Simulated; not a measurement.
# CrRb2F6, r2SCAN: a self-consistent calculation at fixed positions

Program: an electronic-structure code (development build), plane waves with its own PAW datasets. The cell is a slab in vacuum. It was generated, and needn't be a real material.

## Input

Lengths are in Å, energies in eV and positions fractional. Keys for the starting density, mixing and convergence are left out.

```yaml
crystal:
  lattice:
    - [5.955462, 0.0, 0.0]
    - [-2.938173, 5.126601, 0.0]
    - [0.0, 0.0, 13.77477]
  atoms:
    - { symbol: Cr, position: [0.173883, 0.854132, 0.189008] }
    - { symbol: Rb, position: [0.525136, 0.511492, 0.272273] }
    - { symbol: Rb, position: [0.822707, 0.164275, 0.088897] }
    - { symbol: F, position: [0.301327, 0.108499, 0.109703] }
    - { symbol: F, position: [0.073793, 0.993964, 0.252527] }
    - { symbol: F, position: [0.059576, 0.579746, 0.25464] }
    - { symbol: F, position: [0.324855, 0.709952, 0.107789] }
    - { symbol: F, position: [0.448909, 0.997807, 0.248463] }
    - { symbol: F, position: [0.899456, 0.716661, 0.103043] }
kpoints:
  mp_grid: { grid: [4, 4, 1], shift: [0.0, 0.5, 0.0] }
magnetization:
  spin_polarized: true
scf:
  occupations: { method: gaussian, width: 0.1301 }
hamiltonian:
  pseudopotentials: { kind: paw }
  xc: r2scan
basis:
  ecutwfc: 500
```

## Result

- Free energy: -14803.5661 eV per cell, -1644.8407 eV per atom (its zero depends on the PAW datasets)
- Energy extrapolated to zero smearing: -14803.5661 eV per cell
- Valence electrons: 74
- k-points at the start of the run: 8
- Spin: collinear
- Total spin moment of the cell: about 2.0 μB

Electrons near each atom are the smooth valence density's integral over a sphere (radii in Å: Cr 1.40, Rb 1.40, F 0.96). The spheres may overlap, only waves up to 11 Å⁻¹ are summed, and the values aren't ionic charges. The spin moments are the program's own, from other spheres that don't overlap.

| Atom | Electrons | Spin moment, μB |
|---|---|---|
| Cr 1 | 18.23 | 1.30 |
| Rb 2 | 7.45 | 0.00 |
| Rb 3 | 7.45 | 0.00 |
| F 4 | 6.82 | 0.00 |
| F 5 | 7.02 | 0.03 |
| F 6 | 6.84 | 0.01 |
| F 7 | 6.76 | 0.00 |
| F 8 | 6.90 | 0.06 |
| F 9 | 6.77 | 0.04 |

Long-wave Fourier components of the smooth valence density, as the integral over the cell of the density times exp(-iG·r), in electrons:

| h k l | d, Å | Re | Im |
|---|---|---|---|
| 0 0 1 | 13.775 | 27.4 | -59.5 |
| 0 0 2 | 6.887 | -28.5 | -32.9 |
| 1 0 0 | 5.167 | 7.67 | -19.0 |
| 1 -1 0 | 5.133 | -9.01 | -19.3 |
| 0 1 0 | 5.127 | 13.2 | 16.3 |
| 1 0 1 | 4.838 | -12.7 | -11.0 |
| 1 0 -1 | 4.838 | 23.0 | 0.53 |
| 1 -1 1 | 4.809 | -23.2 | 1.78 |
| 1 -1 -1 | 4.809 | 12.4 | -12.4 |
| 0 1 1 | 4.805 | 22.4 | -4.92 |
| 0 1 -1 | 4.805 | -6.77 | 16.0 |
| 0 0 3 | 4.592 | -15.8 | 5.70 |
| 1 0 2 | 4.133 | -11.7 | 7.13 |
| 1 0 -2 | 4.133 | 7.71 | 20.7 |

This state isn't known to be the ground state.
